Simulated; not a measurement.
# La3Mg3Tl3, a composed functional: a self-consistent calculation at fixed positions

Program: an electronic-structure code (development build), plane waves with its own PAW datasets. The cell matches entry 7222792 of the Crystallography Open Database, at 1.046 times its volume per atom.

## Input

Lengths are in Å, energies in eV and positions fractional. Keys for the starting density, mixing and convergence are left out.

```yaml
crystal:
  lattice:
    - [7.931221, 0.0, 0.0]
    - [-3.965611, 6.868643, 0.0]
    - [0.0, 0.0, 4.850704]
  atoms:
    - { symbol: La, position: [0.42374, 0.0, 0.0] }
    - { symbol: La, position: [0.57626, 0.57626, 0.0] }
    - { symbol: La, position: [0.0, 0.42374, 0.0] }
    - { symbol: Mg, position: [0.7552, 0.0, 0.5] }
    - { symbol: Mg, position: [0.2448, 0.2448, 0.5] }
    - { symbol: Mg, position: [0.0, 0.7552, 0.5] }
    - { symbol: Tl, position: [0.0, 0.0, 0.0] }
    - { symbol: Tl, position: [0.6667, 0.3333, 0.5] }
    - { symbol: Tl, position: [0.3333, 0.6667, 0.5] }
kpoints:
  mp_grid: { grid: [3, 3, 4], shift: [0.0, 0.0, 0.0] }
magnetization:
  spin_polarized: false
scf:
  occupations: { method: fermi_dirac }
  lower_state_search: "off"
hamiltonian:
  pseudopotentials: { kind: paw }
  xc: { exchange: b88, correlation: pbe }
basis:
  ecutwfc: 420
```

## Result

- Free energy: -59066.1773 eV per cell, -6562.9086 eV per atom (its zero depends on the PAW datasets)
- Energy extrapolated to zero smearing: -59066.1106 eV per cell
- Valence electrons: 102
- k-points at the start of the run: 12
- Spin: not polarised

Electrons near each atom are the smooth valence density's integral over a sphere (radii in Å: La 1.40, Mg 1.40, Tl 1.40). The spheres may overlap, only waves up to 11 Å⁻¹ are summed, and the values aren't ionic charges.

| Atom | Electrons |
|---|---|
| La 1 | 8.16 |
| La 2 | 8.16 |
| La 3 | 8.16 |
| Mg 4 | 8.84 |
| Mg 5 | 8.84 |
| Mg 6 | 8.84 |
| Tl 7 | 11.43 |
| Tl 8 | 11.44 |
| Tl 9 | 11.44 |

Long-wave Fourier components of the smooth valence density, as its integral over the cell times exp(-iG·r), in electrons:

| h k l | d, Å | Re | Im |
|---|---|---|---|
| 0 1 0 | 6.869 | 2.87 | 0.00 |
| 1 0 0 | 6.869 | 2.87 | 0.00 |
| 1 -1 0 | 6.869 | 2.86 | 0.00 |
| 0 0 1 | 4.851 | -14.1 | 0.00 |
| 1 1 0 | 3.966 | 12.4 | 5.14 |
| 1 -2 0 | 3.966 | 12.4 | 5.14 |
| 2 -1 0 | 3.966 | 12.4 | -5.14 |
| 0 1 1 | 3.962 | 4.85 | 0.00 |
| 0 1 -1 | 3.962 | 4.85 | 0.00 |
| 1 0 1 | 3.962 | 4.85 | 0.00 |
| 1 0 -1 | 3.962 | 4.85 | 0.00 |
| 1 -1 1 | 3.962 | 4.86 | 0.00 |
| 1 -1 -1 | 3.962 | 4.86 | 0.00 |
| 0 2 0 | 3.434 | 2.91 | 0.00 |

This state isn't known to be the ground state.
